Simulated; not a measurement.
# S2F2Gd2MnSe, PBE: a self-consistent calculation at fixed positions

Program: an electronic-structure code (development build), plane waves with its own PAW datasets. The cell is a stack of two films. It was generated, and needn't be a real material.

## Input

Lengths are in Å, energies in eV and positions fractional. Keys for the starting density, mixing and convergence are left out.

```yaml
crystal:
  lattice:
    - [6.211939, -0.188726, 0.226417]
    - [0.117861, -3.635444, 0.059462]
    - [0.240019, -0.100934, 6.603002]
  atoms:
    - { symbol: S, position: [0.220106, 0.603328, 0.462679] }
    - { symbol: S, position: [0.926089, 0.145636, 0.178349] }
    - { symbol: F, position: [0.591633, 0.591046, 0.11754] }
    - { symbol: F, position: [0.56712, 0.149235, 0.475666] }
    - { symbol: Gd, position: [0.792167, 0.606083, 0.468249], spin: 7.0 }
    - { symbol: Gd, position: [0.344784, 0.146535, 0.19064], spin: 7.0 }
    - { symbol: Mn, position: [0.74456, 0.269268, 0.854375], spin: 4.5 }
    - { symbol: Se, position: [0.250466, 0.273764, 0.827183] }
kpoints:
  mp_grid: { grid: [3, 5, 3], shift: [0.0, 0.0, 0.0] }
magnetization:
  spin_polarized: true
scf:
  occupations: { method: fermi_dirac }
hamiltonian:
  pseudopotentials: { kind: paw }
  xc: pbe
basis:
  ecutwfc: 420
```

## Result

- Free energy: -31458.8351 eV per cell, -3932.3544 eV per atom (its zero depends on the PAW datasets)
- Energy extrapolated to zero smearing: -31458.7570 eV per cell
- Valence electrons: 93
- k-points at the start of the run: 23
- Spin: collinear
- Total spin moment of the cell: about 9.6 μB

Electrons near each atom are the smooth valence density's integral over a sphere (radii in Å: S 1.32, F 0.96, Gd 1.40, Mn 1.40, Se 1.40). The spheres may overlap, only waves up to 11 Å⁻¹ are summed, and the values aren't ionic charges. The spin moments are the program's own, from other spheres that don't overlap.

| Atom | Electrons | Spin moment, μB |
|---|---|---|
| S 1 | 5.44 | -0.02 |
| S 2 | 5.47 | -0.04 |
| F 3 | 6.72 | -0.03 |
| F 4 | 6.75 | -0.01 |
| Gd 5 | 15.83 | 6.72 |
| Gd 6 | 15.99 | 6.74 |
| Mn 7 | 13.90 | -3.76 |
| Se 8 | 14.95 | 0.03 |

Long-wave Fourier components of the smooth valence density, as its integral over the cell times exp(-iG·r), in electrons:

| h k l | d, Å | Re | Im |
|---|---|---|---|
| 0 0 1 | 6.588 | 1.16 | -5.20 |
| 1 0 0 | 6.191 | -11.2 | 4.61 |
| 1 0 1 | 4.681 | -6.55 | -4.07 |
| 1 0 -1 | 4.359 | -1.37 | -17.3 |
| 0 1 0 | 3.629 | -7.45 | -27.6 |
| 0 0 2 | 3.294 | -0.51 | 11.9 |
| 1 1 0 | 3.218 | -15.4 | -4.67 |
| 0 1 1 | 3.217 | 16.7 | -23.0 |
| 0 1 -1 | 3.141 | -5.60 | -12.0 |
| 2 0 0 | 3.095 | -29.8 | 6.80 |
| 1 -1 0 | 3.051 | 7.27 | -18.1 |
| 1 0 2 | 2.998 | -5.57 | 24.4 |
| 1 1 1 | 2.965 | 2.87 | 0.64 |
| 2 0 1 | 2.882 | 4.98 | -14.7 |

This state isn't known to be the ground state.
